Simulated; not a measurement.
# Cl8Be2, a composed functional: a self-consistent calculation at fixed positions

Program: an electronic-structure code (development build), plane waves with its own PAW datasets. The cell is a known structure type with other elements put in, then strained and with its atoms displaced. It was generated, and needn't be a real material.

## Input

Lengths are in Å, energies in eV and positions fractional. Keys for the starting density, mixing and convergence are left out.

```yaml
crystal:
  lattice:
    - [-4.048371, 3.929415, 3.49021]
    - [4.028372, -3.981061, 3.525647]
    - [4.070617, 4.003306, -3.548042]
  atoms:
    - { symbol: Cl, position: [0.350792, 0.81614, 0.565666] }
    - { symbol: Cl, position: [0.790528, 0.699068, 0.447235] }
    - { symbol: Cl, position: [0.738347, 0.822594, 0.938757] }
    - { symbol: Cl, position: [0.797349, 0.316811, 0.032461] }
    - { symbol: Cl, position: [0.686184, 0.18996, 0.43178] }
    - { symbol: Cl, position: [0.280537, 0.684706, 0.979419] }
    - { symbol: Cl, position: [0.231072, 0.201731, 0.041262] }
    - { symbol: Cl, position: [0.24932, 0.308568, 0.595021] }
    - { symbol: Be, position: [0.13588, 0.897864, 0.252635] }
    - { symbol: Be, position: [0.85645, 0.086327, 0.720746] }
kpoints:
  mp_grid: { grid: [4, 4, 3], shift: [0.0, 0.5, 0.0] }
magnetization:
  spin_polarized: false
scf:
  occupations: { method: fermi_dirac, width: 0.037 }
  lower_state_search: "off"
hamiltonian:
  pseudopotentials: { kind: paw }
  xc: { exchange: { slater: 0.14, rpbe: 0.86 }, correlation: vwn5 }
basis:
  ecutwfc: 420
```

## Result

- Free energy: -8939.1499 eV per cell, -893.9150 eV per atom (its zero depends on the PAW datasets)
- Energy extrapolated to zero smearing: -8939.1109 eV per cell
- Valence electrons: 60
- k-points at the start of the run: 24
- Spin: not polarised

Electrons near each atom are the smooth valence density's integral over a sphere (radii in Å: Cl 1.28, Be 1.31). The spheres may overlap, only waves up to 11 Å⁻¹ are summed, and the values aren't ionic charges.

| Atom | Electrons |
|---|---|
| Cl 1 | 6.05 |
| Cl 2 | 6.06 |
| Cl 3 | 6.03 |
| Cl 4 | 6.04 |
| Cl 5 | 6.05 |
| Cl 6 | 6.01 |
| Cl 7 | 6.06 |
| Cl 8 | 6.04 |
| Be 9 | 0.92 |
| Be 10 | 1.20 |

Long-wave Fourier components of the smooth valence density, as its integral over the cell times exp(-iG·r), in electrons:

| h k l | d, Å | Re | Im |
|---|---|---|---|
| 0 0 1 | 5.682 | 1.19 | 1.56 |
| 1 -1 0 | 5.651 | -0.80 | 4.47 |
| 1 0 -1 | 5.317 | -1.17 | 0.05 |
| 0 1 -1 | 5.293 | 1.94 | -1.35 |
| 0 1 0 | 5.288 | 1.89 | -0.28 |
| 1 0 0 | 5.217 | -1.87 | 0.38 |
| 1 -1 -1 | 4.049 | 5.81 | 1.39 |
| 1 -1 1 | 3.966 | -4.02 | 5.54 |
| 1 1 -1 | 3.508 | 2.66 | -0.62 |
| 1 0 -2 | 3.228 | 11.0 | 0.86 |
| 1 -2 0 | 3.204 | 2.07 | 0.64 |
| 0 1 -2 | 3.202 | 6.00 | -0.19 |
| 2 -1 -1 | 3.200 | -4.57 | -0.50 |
| 0 1 1 | 3.198 | -3.42 | -0.56 |

This state isn't known to be the ground state.
